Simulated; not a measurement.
# Ta2Se4Pd2, PBE: a self-consistent calculation at fixed positions

Program: an electronic-structure code (development build), plane waves with its own PAW datasets. The cell is a known structure type with other elements put in, at an estimated volume. It was generated, and needn't be a real material.

## Input

Lengths are in Å, energies in eV and positions fractional. Keys for the starting density, mixing and convergence are left out.

```yaml
crystal:
  lattice:
    - [1.639866, 2.84033, 0.0]
    - [-1.639866, 2.84033, 0.0]
    - [0.0, 0.0, 17.303623]
  atoms:
    - { symbol: Ta, position: [0.3333, 0.3334, 0.25] }
    - { symbol: Ta, position: [0.6666, 0.6667, 0.75] }
    - { symbol: Se, position: [0.0, 0.0, 0.16] }
    - { symbol: Se, position: [0.0, 0.0, 0.66] }
    - { symbol: Se, position: [0.0, 0.0, 0.34] }
    - { symbol: Se, position: [0.0, 0.0, 0.84] }
    - { symbol: Pd, position: [0.0, 0.0, 0.0] }
    - { symbol: Pd, position: [0.0, 0.0, 0.5] }
kpoints:
  mp_grid: { grid: [6, 6, 1], shift: [0.0, 0.0, 0.0] }
magnetization:
  spin_polarized: false
scf:
  occupations: { method: cold, width: 0.0159 }
  lower_state_search: "off"
hamiltonian:
  pseudopotentials: { kind: paw }
  xc: pbe
basis:
  ecutwfc: 420
```

## Result

- Free energy: -55688.2277 eV per cell, -6961.0285 eV per atom (its zero depends on the PAW datasets)
- Energy extrapolated to zero smearing: -55688.2276 eV per cell
- Valence electrons: 126
- k-points at the start of the run: 13
- Spin: not polarised

Electrons near each atom are the smooth valence density's integral over a sphere (radii in Å: Ta 1.40, Se 1.40, Pd 1.40). The spheres may overlap, only waves up to 11 Å⁻¹ are summed, and the values aren't ionic charges.

| Atom | Electrons |
|---|---|
| Ta 1 | 11.75 |
| Ta 2 | 11.75 |
| Se 3 | 15.42 |
| Se 4 | 15.42 |
| Se 5 | 15.42 |
| Se 6 | 15.42 |
| Pd 7 | 16.90 |
| Pd 8 | 16.90 |

Long-wave Fourier components of the smooth valence density, as its integral over the cell times exp(-iG·r), in electrons:

| h k l | d, Å | Re | Im |
|---|---|---|---|
| 0 0 2 | 8.652 | -15.4 | 0.00 |
| 0 0 4 | 4.326 | 13.9 | 0.00 |
| 0 0 6 | 2.884 | 51.2 | 0.00 |
| 0 1 0 | 2.840 | 58.0 | 0.00 |
| 1 0 0 | 2.840 | 58.0 | 0.00 |
| 1 1 0 | 2.840 | 58.0 | 0.00 |
| 0 1 1 | 2.803 | -10.6 | 0.00 |
| 0 1 -1 | 2.803 | 10.6 | 0.00 |
| 1 0 1 | 2.803 | -10.6 | 0.00 |
| 1 0 -1 | 2.803 | 10.6 | 0.00 |
| 1 1 1 | 2.803 | 10.6 | 0.00 |
| 1 1 -1 | 2.803 | -10.6 | 0.00 |
| 0 1 2 | 2.699 | 9.73 | 0.00 |
| 0 1 -2 | 2.699 | 9.73 | 0.00 |

This state isn't known to be the ground state.
